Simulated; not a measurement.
# K2SeB6, PBE: a self-consistent calculation at fixed positions

Program: an electronic-structure code (development build), plane waves with its own PAW datasets. The cell is a known structure type with other elements put in, then strained and with its atoms displaced. It was generated, and needn't be a real material.

## Input

Lengths are in Å, energies in eV and positions fractional. Keys for the starting density, mixing and convergence are left out.

```yaml
crystal:
  lattice:
    - [-0.006339, 4.241124, 4.254481]
    - [4.235165, -0.003555, 4.251697]
    - [4.224752, 4.227927, 0.006858]
  atoms:
    - { symbol: K, position: [0.236483, 0.27502, 0.207086] }
    - { symbol: K, position: [0.703975, 0.754283, 0.755874] }
    - { symbol: Se, position: [0.9627, 0.025105, 0.994739] }
    - { symbol: B, position: [0.717318, 0.272922, 0.221827] }
    - { symbol: B, position: [0.283099, 0.786989, 0.217332] }
    - { symbol: B, position: [0.198499, 0.777103, 0.7623] }
    - { symbol: B, position: [0.772983, 0.252066, 0.719786] }
    - { symbol: B, position: [0.200268, 0.253411, 0.767242] }
    - { symbol: B, position: [0.803378, 0.700518, 0.237237] }
kpoints:
  mp_grid: { grid: [4, 4, 4], shift: [0.0, 0.5, 0.5] }
magnetization:
  spin_polarized: false
scf:
  occupations: { method: fermi_dirac }
  lower_state_search: "off"
hamiltonian:
  pseudopotentials: { kind: paw }
  xc: pbe
basis:
  ecutwfc: 420
```

## Result

- Free energy: -9458.7821 eV per cell, -1050.9758 eV per atom (its zero depends on the PAW datasets)
- Energy extrapolated to zero smearing: -9458.7371 eV per cell
- Valence electrons: 52
- k-points at the start of the run: 32
- Spin: not polarised

Electrons near each atom are the smooth valence density's integral over a sphere (radii in Å: K 1.40, Se 1.40, B 1.15). The spheres may overlap, only waves up to 11 Å⁻¹ are summed, and the values aren't ionic charges.

| Atom | Electrons |
|---|---|
| K 1 | 8.01 |
| K 2 | 7.98 |
| Se 3 | 15.92 |
| B 4 | 2.32 |
| B 5 | 2.11 |
| B 6 | 2.32 |
| B 7 | 2.36 |
| B 8 | 2.38 |
| B 9 | 2.25 |

Long-wave Fourier components of the smooth valence density, as its integral over the cell times exp(-iG·r), in electrons:

| h k l | d, Å | Re | Im |
|---|---|---|---|
| 1 0 0 | 4.904 | 13.1 | 2.92 |
| 0 1 0 | 4.900 | 12.1 | -2.27 |
| 1 1 1 | 4.894 | 13.5 | 1.69 |
| 0 0 1 | 4.884 | 16.5 | 0.82 |
| 1 1 0 | 4.250 | 3.80 | -1.45 |
| 1 0 1 | 4.236 | 3.66 | 0.52 |
| 0 1 1 | 4.233 | 3.58 | -0.71 |
| 2 1 1 | 3.004 | 17.1 | 8.99 |
| 1 2 1 | 3.001 | 18.2 | -0.51 |
| 1 -1 0 | 3.000 | 17.1 | 5.62 |
| 1 0 -1 | 2.998 | 17.9 | 1.39 |
| 0 1 -1 | 2.997 | 17.9 | -4.22 |
| 1 1 2 | 2.989 | 17.8 | 4.21 |
| 2 1 0 | 2.563 | 10.4 | 3.81 |

This state isn't known to be the ground state.
